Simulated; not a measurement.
# Pd4Bi2P4, r2SCAN: a self-consistent calculation at fixed positions

Program: an electronic-structure code (development build), plane waves with its own PAW datasets. The cell is a known structure type with other elements put in, at an estimated volume. It was generated, and needn't be a real material.

## Input

Lengths are in Å, energies in eV and positions fractional. Keys for the starting density, mixing and convergence are left out.

```yaml
crystal:
  lattice:
    - [3.156803, 0.0, 0.0]
    - [1.578402, -5.545913, 0.0]
    - [0.0, 0.0, -10.942492]
  atoms:
    - { symbol: Pd, position: [0.22403, 0.55194, 0.75] }
    - { symbol: Pd, position: [0.77597, 0.44806, 0.25] }
    - { symbol: Pd, position: [0.0, 0.0, 0.0] }
    - { symbol: Pd, position: [0.0, 0.0, 0.5] }
    - { symbol: Bi, position: [0.47665, 0.0467, 0.75] }
    - { symbol: Bi, position: [0.52335, 0.9533, 0.25] }
    - { symbol: P, position: [0.20138, 0.59724, 0.95605] }
    - { symbol: P, position: [0.79862, 0.40276, 0.45605] }
    - { symbol: P, position: [0.79862, 0.40276, 0.04395] }
    - { symbol: P, position: [0.20138, 0.59724, 0.54395] }
kpoints:
  mp_grid: { grid: [6, 3, 2], shift: [0.0, 0.0, 0.0] }
magnetization:
  spin_polarized: false
scf:
  occupations: { method: fermi_dirac }
  lower_state_search: "off"
hamiltonian:
  pseudopotentials: { kind: paw }
  xc: r2scan
basis:
  ecutwfc: 500
```

## Result

- Free energy: -55804.4398 eV per cell, -5580.4440 eV per atom (its zero depends on the PAW datasets)
- Energy extrapolated to zero smearing: -55804.3897 eV per cell
- Valence electrons: 122
- k-points at the start of the run: 20
- Spin: not polarised

Electrons near each atom are the smooth valence density's integral over a sphere (radii in Å: Pd 1.40, Bi 1.40, P 1.39). The spheres may overlap, only waves up to 11 Å⁻¹ are summed, and the values aren't ionic charges.

| Atom | Electrons |
|---|---|
| Pd 1 | 17.50 |
| Pd 2 | 17.50 |
| Pd 3 | 17.43 |
| Pd 4 | 17.43 |
| Bi 5 | 12.75 |
| Bi 6 | 12.75 |
| P 7 | 5.23 |
| P 8 | 5.23 |
| P 9 | 5.23 |
| P 10 | 5.23 |

Long-wave Fourier components of the smooth valence density, as its integral over the cell times exp(-iG·r), in electrons:

| h k l | d, Å | Re | Im |
|---|---|---|---|
| 0 1 0 | 5.546 | 12.6 | 0.00 |
| 0 0 2 | 5.471 | -11.5 | 0.00 |
| 0 1 1 | 4.947 | -5.19 | 0.00 |
| 0 1 -1 | 4.947 | 5.19 | 0.00 |
| 0 1 2 | 3.895 | 27.2 | 0.00 |
| 0 1 -2 | 3.895 | 27.2 | 0.00 |
| 0 1 3 | 3.047 | -0.05 | 0.00 |
| 0 1 -3 | 3.047 | 0.05 | 0.00 |
| 1 0 0 | 3.036 | 13.8 | 0.00 |
| 1 1 0 | 3.036 | 13.8 | 0.00 |
| 1 0 1 | 2.926 | 26.5 | 0.00 |
| 1 0 -1 | 2.926 | -26.5 | 0.00 |
| 1 1 1 | 2.926 | -26.5 | 0.00 |
| 1 1 -1 | 2.926 | 26.5 | 0.00 |

This state isn't known to be the ground state.
